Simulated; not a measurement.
# B2Br6, r2SCAN: a self-consistent calculation at fixed positions

Program: an electronic-structure code (development build), plane waves with its own PAW datasets. The cell is a known structure type with other elements put in, at an estimated volume. It was generated, and needn't be a real material.

## Input

Lengths are in Å, energies in eV and positions fractional. Keys for the starting density, mixing and convergence are left out.

```yaml
crystal:
  lattice:
    - [6.313706, 0.0, 0.0]
    - [3.156853, -5.52948, 0.0]
    - [2.050482, 0.0, -5.958406]
  atoms:
    - { symbol: B, position: [0.1666, 0.6668, 0.0] }
    - { symbol: B, position: [0.8334, 0.3332, 0.0] }
    - { symbol: Br, position: [0.2309, 0.0, 0.7538] }
    - { symbol: Br, position: [0.7691, 0.0, 0.2462] }
    - { symbol: Br, position: [0.928, 0.6508, 0.7579] }
    - { symbol: Br, position: [0.4212, 0.6508, 0.2421] }
    - { symbol: Br, position: [0.072, 0.3492, 0.2421] }
    - { symbol: Br, position: [0.5788, 0.3492, 0.7579] }
kpoints:
  mp_grid: { grid: [4, 3, 3], shift: [0.5, 0.5, 0.5] }
magnetization:
  spin_polarized: false
scf:
  occupations: { method: fermi_dirac }
  lower_state_search: "off"
hamiltonian:
  pseudopotentials: { kind: paw }
  xc: r2scan
basis:
  ecutwfc: 500
```

## Result

- Free energy: -17067.3628 eV per cell, -2133.4203 eV per atom (its zero depends on the PAW datasets)
- Energy extrapolated to zero smearing: -17067.3616 eV per cell
- Valence electrons: 48
- k-points at the start of the run: 18
- Spin: not polarised

Electrons near each atom are the smooth valence density's integral over a sphere (radii in Å: B 1.15, Br 1.40). The spheres may overlap, only waves up to 11 Å⁻¹ are summed, and the values aren't ionic charges.

| Atom | Electrons |
|---|---|
| B 1 | 1.93 |
| B 2 | 1.93 |
| Br 3 | 5.94 |
| Br 4 | 5.94 |
| Br 5 | 5.94 |
| Br 6 | 5.94 |
| Br 7 | 5.94 |
| Br 8 | 5.94 |

Long-wave Fourier components of the smooth valence density, as its integral over the cell times exp(-iG·r), in electrons:

| h k l | d, Å | Re | Im |
|---|---|---|---|
| 0 0 1 | 5.958 | 5.92 | 0.00 |
| 0 1 0 | 5.529 | -3.88 | 0.00 |
| 1 0 0 | 5.253 | 3.47 | 0.00 |
| 1 1 0 | 5.253 | 3.47 | 0.00 |
| 1 0 1 | 4.657 | 2.63 | 0.00 |
| 1 1 1 | 4.657 | 2.63 | 0.00 |
| 0 1 1 | 4.053 | -1.84 | 0.00 |
| 0 1 -1 | 4.053 | -1.84 | 0.00 |
| 1 0 -1 | 3.477 | 0.69 | 0.00 |
| 1 1 -1 | 3.477 | 0.69 | 0.00 |
| 1 2 0 | 3.137 | -1.84 | 0.00 |
| 1 -1 0 | 3.137 | -1.84 | 0.00 |
| 2 1 1 | 3.104 | 2.43 | 0.00 |
| 1 2 1 | 2.994 | 14.5 | 0.00 |

This state isn't known to be the ground state.
